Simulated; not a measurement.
# Sc4Si8Rh4, RPBE: a self-consistent calculation at fixed positions

Program: an electronic-structure code (development build), plane waves with its own PAW datasets. The cell is strained, with displaced atoms. It was generated, and needn't be a real material.

## Input

Lengths are in Å, energies in eV and positions fractional. Keys for the starting density, mixing and convergence are left out.

```yaml
crystal:
  lattice:
    - [6.130001, -0.052897, 0.090897]
    - [-0.033838, 4.155877, -0.048829]
    - [0.137486, -0.115456, 9.664368]
  atoms:
    - { symbol: Sc, position: [0.250182, 0.218006, 0.32204] }
    - { symbol: Sc, position: [0.251026, 0.739021, 0.820397] }
    - { symbol: Sc, position: [0.728367, 0.23847, 0.171483] }
    - { symbol: Sc, position: [0.794123, 0.735259, 0.661795] }
    - { symbol: Si, position: [0.247805, 0.282218, 0.019113] }
    - { symbol: Si, position: [0.261746, 0.702482, 0.5347] }
    - { symbol: Si, position: [0.722053, 0.210995, 0.459394] }
    - { symbol: Si, position: [0.761992, 0.763474, 0.978762] }
    - { symbol: Rh, position: [0.577973, 0.24051, 0.899826] }
    - { symbol: Rh, position: [0.904618, 0.765038, 0.415409] }
    - { symbol: Rh, position: [0.087843, 0.261689, 0.583606] }
    - { symbol: Rh, position: [0.431766, 0.733667, 0.064347] }
    - { symbol: Si, position: [0.948865, 0.273453, 0.822799] }
    - { symbol: Si, position: [0.541741, 0.805595, 0.353909] }
    - { symbol: Si, position: [0.453419, 0.233859, 0.675671] }
    - { symbol: Si, position: [0.040725, 0.773552, 0.16196] }
kpoints:
  mp_grid: { grid: [3, 4, 2], shift: [0.0, 0.0, 0.0] }
magnetization:
  spin_polarized: false
scf:
  occupations: { method: fermi_dirac }
  lower_state_search: "off"
hamiltonian:
  pseudopotentials: { kind: paw }
  xc: rpbe
basis:
  ecutwfc: 420
```

## Result

- Free energy: -39323.5436 eV per cell, -2457.7215 eV per atom (its zero depends on the PAW datasets)
- Energy extrapolated to zero smearing: -39323.4961 eV per cell
- Valence electrons: 144
- k-points at the start of the run: 14
- Spin: not polarised

Electrons near each atom are the smooth valence density's integral over a sphere (radii in Å: Sc 1.40, Si 1.40, Rh 1.40). The spheres may overlap, only waves up to 11 Å⁻¹ are summed, and the values aren't ionic charges.

| Atom | Electrons |
|---|---|
| Sc 1 | 9.69 |
| Sc 2 | 9.77 |
| Sc 3 | 9.67 |
| Sc 4 | 9.78 |
| Si 5 | 3.84 |
| Si 6 | 3.89 |
| Si 7 | 3.91 |
| Si 8 | 3.88 |
| Rh 9 | 16.80 |
| Rh 10 | 16.78 |
| Rh 11 | 16.78 |
| Rh 12 | 16.81 |
| Si 13 | 3.62 |
| Si 14 | 3.78 |
| Si 15 | 3.61 |
| Si 16 | 3.46 |

Long-wave Fourier components of the smooth valence density, as its integral over the cell times exp(-iG·r), in electrons:

| h k l | d, Å | Re | Im |
|---|---|---|---|
| 0 0 1 | 9.659 | -0.80 | 3.27 |
| 1 0 0 | 6.128 | -1.03 | 1.03 |
| 1 0 1 | 5.243 | -36.7 | 0.04 |
| 1 0 -1 | 5.108 | -41.6 | -1.57 |
| 0 0 2 | 4.830 | 13.0 | 2.27 |
| 0 1 0 | 4.155 | 1.20 | -0.01 |
| 0 1 -1 | 3.849 | -5.20 | 4.48 |
| 1 0 2 | 3.847 | -3.09 | -3.81 |
| 0 1 1 | 3.785 | 1.76 | -3.73 |
| 1 0 -2 | 3.741 | -0.80 | 4.54 |
| 1 -1 0 | 3.465 | 1.83 | -0.39 |
| 1 1 0 | 3.413 | -2.39 | 4.66 |
| 1 -1 1 | 3.299 | -26.4 | -1.84 |
| 1 -1 -1 | 3.225 | -27.0 | 6.11 |

This state isn't known to be the ground state.
